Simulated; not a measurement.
# AgCl, HSE06: a self-consistent calculation at fixed positions

Program: an electronic-structure code (development build), plane waves with its own PAW datasets. The cell is strained, with displaced atoms. It was generated, and needn't be a real material.

## Input

Lengths are in Å, energies in eV and positions fractional. Keys for the starting density, mixing and convergence are left out.

```yaml
crystal:
  lattice:
    - [-0.024811, 2.759646, 2.823968]
    - [2.757192, -0.020883, 2.82004]
    - [2.805593, 2.804119, -0.069284]
  atoms:
    - { symbol: Ag, position: [0.47478, 0.539171, 0.474966] }
    - { symbol: Cl, position: [0.005678, 0.965878, 0.047623] }
kpoints:
  mp_grid: { grid: [3, 3, 3], shift: [0, 0, 0] }
magnetization:
  spin_polarized: false
scf:
  occupations: { method: fermi_dirac }
hamiltonian:
  pseudopotentials: { kind: paw }
  xc: hse06
basis:
  ecutwfc: 420
```

## Result

The hybrid ran on the mesh above. Its free energy and density were then corrected to a 6×6×5 mesh, by adding the change that a PBE run showed between the two meshes.

- Free energy: -8675.0167 eV per cell, -4337.5083 eV per atom (its zero depends on the PAW datasets)
- Valence electrons: 26
- k-points at the start of the run: 14
- Spin: not polarised

Electrons near each atom are the smooth valence density's integral over a sphere (radii in Å: Ag 1.40, Cl 1.28). The spheres may overlap, only waves up to 11 Å⁻¹ are summed, and the values aren't ionic charges.

| Atom | Electrons |
|---|---|
| Ag 1 | 17.88 |
| Cl 2 | 6.24 |

Long-wave Fourier components of the smooth valence density, as its integral over the cell times exp(-iG·r), in electrons:

| h k l | d, Å | Re | Im |
|---|---|---|---|
| 0 0 1 | 3.311 | -9.54 | -3.31 |
| 1 0 0 | 3.242 | -9.30 | -2.26 |
| 0 1 0 | 3.236 | -9.15 | 4.09 |
| 1 1 1 | 3.205 | -9.42 | -1.39 |
| 1 1 0 | 2.855 | 15.4 | -0.50 |
| 0 1 1 | 2.793 | 15.1 | -1.33 |
| 1 0 1 | 2.792 | 14.4 | 2.73 |
| 1 0 -1 | 2.023 | 10.0 | 0.38 |
| 0 1 -1 | 2.019 | 9.15 | -2.69 |
| 1 1 2 | 1.982 | 9.39 | 1.35 |
| 2 1 1 | 1.974 | 9.42 | 1.69 |
| 1 2 1 | 1.971 | 9.49 | -1.34 |
| 1 -1 0 | 1.967 | 8.88 | 2.95 |
| 1 1 -1 | 1.740 | -6.02 | 1.99 |

This state isn't known to be the ground state.
